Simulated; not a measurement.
# S4Gd2, PBE: a self-consistent calculation at fixed positions

Program: an electronic-structure code (development build), plane waves with its own PAW datasets. The cell is a known structure type with other elements put in, then strained and with its atoms displaced. It was generated, and needn't be a real material.

## Input

Lengths are in Å, energies in eV and positions fractional. Keys for the starting density, mixing and convergence are left out.

```yaml
crystal:
  lattice:
    - [4.678856, -0.031166, 0.007909]
    - [-2.366418, 4.014717, -0.003854]
    - [0.01251, 0.000183, 7.372834]
  atoms:
    - { symbol: S, position: [0.294758, 0.586926, 0.449759] }
    - { symbol: S, position: [0.649955, 0.310831, 0.937706] }
    - { symbol: S, position: [0.400219, 0.762341, 0.044588] }
    - { symbol: S, position: [0.617612, 0.316936, 0.579144] }
    - { symbol: Gd, position: [0.959047, 0.985537, 0.252078] }
    - { symbol: Gd, position: [0.985216, 0.015931, 0.752627] }
kpoints:
  mp_grid: { grid: [5, 5, 3], shift: [0.0, 0.0, 0.0] }
magnetization:
  spin_polarized: false
scf:
  occupations: { method: fermi_dirac }
  lower_state_search: "off"
hamiltonian:
  pseudopotentials: { kind: paw }
  xc: pbe
basis:
  ecutwfc: 420
```

## Result

- Free energy: -22264.0976 eV per cell, -3710.6829 eV per atom (its zero depends on the PAW datasets)
- Energy extrapolated to zero smearing: -22263.2563 eV per cell
- Valence electrons: 60
- k-points at the start of the run: 38
- Spin: not polarised

Electrons near each atom are the smooth valence density's integral over a sphere (radii in Å: S 1.32, Gd 1.40). The spheres may overlap, only waves up to 11 Å⁻¹ are summed, and the values aren't ionic charges.

| Atom | Electrons |
|---|---|
| S 1 | 5.21 |
| S 2 | 5.25 |
| S 3 | 5.27 |
| S 4 | 5.21 |
| Gd 5 | 15.77 |
| Gd 6 | 15.78 |

Long-wave Fourier components of the smooth valence density, as its integral over the cell times exp(-iG·r), in electrons:

| h k l | d, Å | Re | Im |
|---|---|---|---|
| 0 0 1 | 7.373 | 0.28 | 1.43 |
| 1 -1 0 | 4.062 | 18.7 | 4.45 |
| 1 0 0 | 4.015 | 16.0 | 4.18 |
| 0 1 0 | 3.999 | 19.5 | -1.33 |
| 0 0 2 | 3.686 | -14.4 | 0.45 |
| 1 -1 1 | 3.562 | 2.17 | -0.80 |
| 1 -1 -1 | 3.554 | -5.94 | -0.08 |
| 1 0 1 | 3.530 | -3.00 | 1.20 |
| 1 0 -1 | 3.522 | 0.39 | 2.25 |
| 0 1 1 | 3.515 | 9.42 | 1.09 |
| 0 1 -1 | 3.515 | -3.37 | 1.70 |
| 1 -1 2 | 2.734 | -23.0 | -2.06 |
| 1 -1 -2 | 2.726 | -21.0 | -3.55 |
| 1 0 2 | 2.719 | -22.2 | -2.45 |

This state isn't known to be the ground state.
